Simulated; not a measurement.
# K11B4P8, PBE: a self-consistent calculation at fixed positions

Program: an electronic-structure code (development build), plane waves with its own PAW datasets. The cell is a crystal's, with a point defect. It was generated, and needn't be a real material. It carries a charge of -1 e.

## Input

Lengths are in Å, energies in eV and positions fractional. Keys for the starting density, mixing and convergence are left out.

```yaml
crystal:
  lattice:
    - [1.473016, 4.537602, 8.671991]
    - [4.60076, -4.603597, 0.059737]
    - [7.873754, 4.822484, -8.797895]
  atoms:
    - { symbol: K, position: [0.305341, 0.282707, 0.825741] }
    - { symbol: K, position: [0.836491, 0.265883, 0.331497] }
    - { symbol: K, position: [0.885245, 0.872927, 0.870543] }
    - { symbol: K, position: [0.198818, 0.766746, 0.657504] }
    - { symbol: K, position: [0.653732, 0.677886, 0.162932] }
    - { symbol: K, position: [0.110169, 0.122528, 0.129956] }
    - { symbol: K, position: [0.597376, 0.155404, 0.645304] }
    - { symbol: B, position: [0.489488, 0.272733, 0.243239] }
    - { symbol: B, position: [0.971152, 0.247487, 0.744033] }
    - { symbol: B, position: [0.018812, 0.673617, 0.27804] }
    - { symbol: B, position: [0.510255, 0.715779, 0.759666] }
    - { symbol: K, position: [0.30318, 0.655148, 0.049823] }
    - { symbol: K, position: [0.781481, 0.63819, 0.543959] }
    - { symbol: K, position: [0.20561, 0.363022, 0.462167] }
    - { symbol: K, position: [0.701729, 0.353607, 0.951781] }
    - { symbol: P, position: [0.495507, 0.13883, 0.143072] }
    - { symbol: P, position: [0.971716, 0.15055, 0.60208] }
    - { symbol: P, position: [0.47794, 0.396004, 0.343511] }
    - { symbol: P, position: [0.995082, 0.399571, 0.847486] }
    - { symbol: P, position: [0.039424, 0.833887, 0.366523] }
    - { symbol: P, position: [0.508426, 0.825217, 0.887849] }
    - { symbol: P, position: [0.011018, 0.637244, 0.165852] }
    - { symbol: P, position: [0.503229, 0.628047, 0.65943] }
kpoints:
  mp_grid: { grid: [2, 3, 2], shift: [0.0, 0.5, 0.0] }
magnetization:
  spin_polarized: false
scf:
  occupations: { method: fermi_dirac, width: 0.0359 }
  lower_state_search: "off"
hamiltonian:
  pseudopotentials: { kind: paw }
  xc: pbe
total_charge: -1
basis:
  ecutwfc: 420
```

## Result

- Free energy: -23582.1683 eV per cell, -1025.3117 eV per atom (its zero depends on the PAW datasets)
- Energy extrapolated to zero smearing: -23582.1683 eV per cell
- Valence electrons: 152
- k-points at the start of the run: 8
- Spin: not polarised

Electrons near each atom are the smooth valence density's integral over a sphere (radii in Å: K 1.40, B 1.15, P 1.39). The spheres may overlap, only waves up to 11 Å⁻¹ are summed, and the values aren't ionic charges.

| Atom | Electrons |
|---|---|
| K 1 | 7.83 |
| K 2 | 7.84 |
| K 3 | 7.83 |
| K 4 | 7.84 |
| K 5 | 7.84 |
| K 6 | 7.82 |
| K 7 | 7.82 |
| B 8 | 3.40 |
| B 9 | 2.94 |
| B 10 | 3.95 |
| B 11 | 3.54 |
| K 12 | 7.82 |
| K 13 | 7.81 |
| K 14 | 7.82 |
| K 15 | 7.81 |
| P 16 | 4.78 |
| P 17 | 4.38 |
| P 18 | 4.80 |
| P 19 | 4.76 |
| P 20 | 4.91 |
| P 21 | 4.53 |
| P 22 | 5.16 |
| P 23 | 5.17 |

Long-wave Fourier components of the smooth valence density, as the integral over the cell of the density times exp(-iG·r), in electrons:

| h k l | d, Å | Re | Im |
|---|---|---|---|
| 0 0 1 | 11.939 | 4.87 | 5.20 |
| 1 0 0 | 9.179 | 3.50 | 2.61 |
| 1 0 -1 | 8.732 | -8.38 | 4.23 |
| 1 0 1 | 6.369 | -5.61 | -6.51 |
| 0 1 0 | 6.331 | -13.8 | -4.65 |
| 0 0 2 | 5.969 | -8.30 | -7.39 |
| 1 0 -2 | 5.934 | 7.22 | -9.27 |
| 0 1 1 | 5.838 | 0.48 | 10.1 |
| 1 -1 -1 | 5.806 | 11.3 | 4.68 |
| 1 -1 0 | 5.676 | 7.09 | -1.35 |
| 0 1 -1 | 5.377 | 5.72 | -1.18 |
| 1 -1 -2 | 4.861 | 3.96 | -2.81 |
| 1 1 0 | 4.845 | 6.04 | 1.04 |
| 2 0 -1 | 4.825 | 8.55 | 6.89 |

This state isn't known to be the ground state.
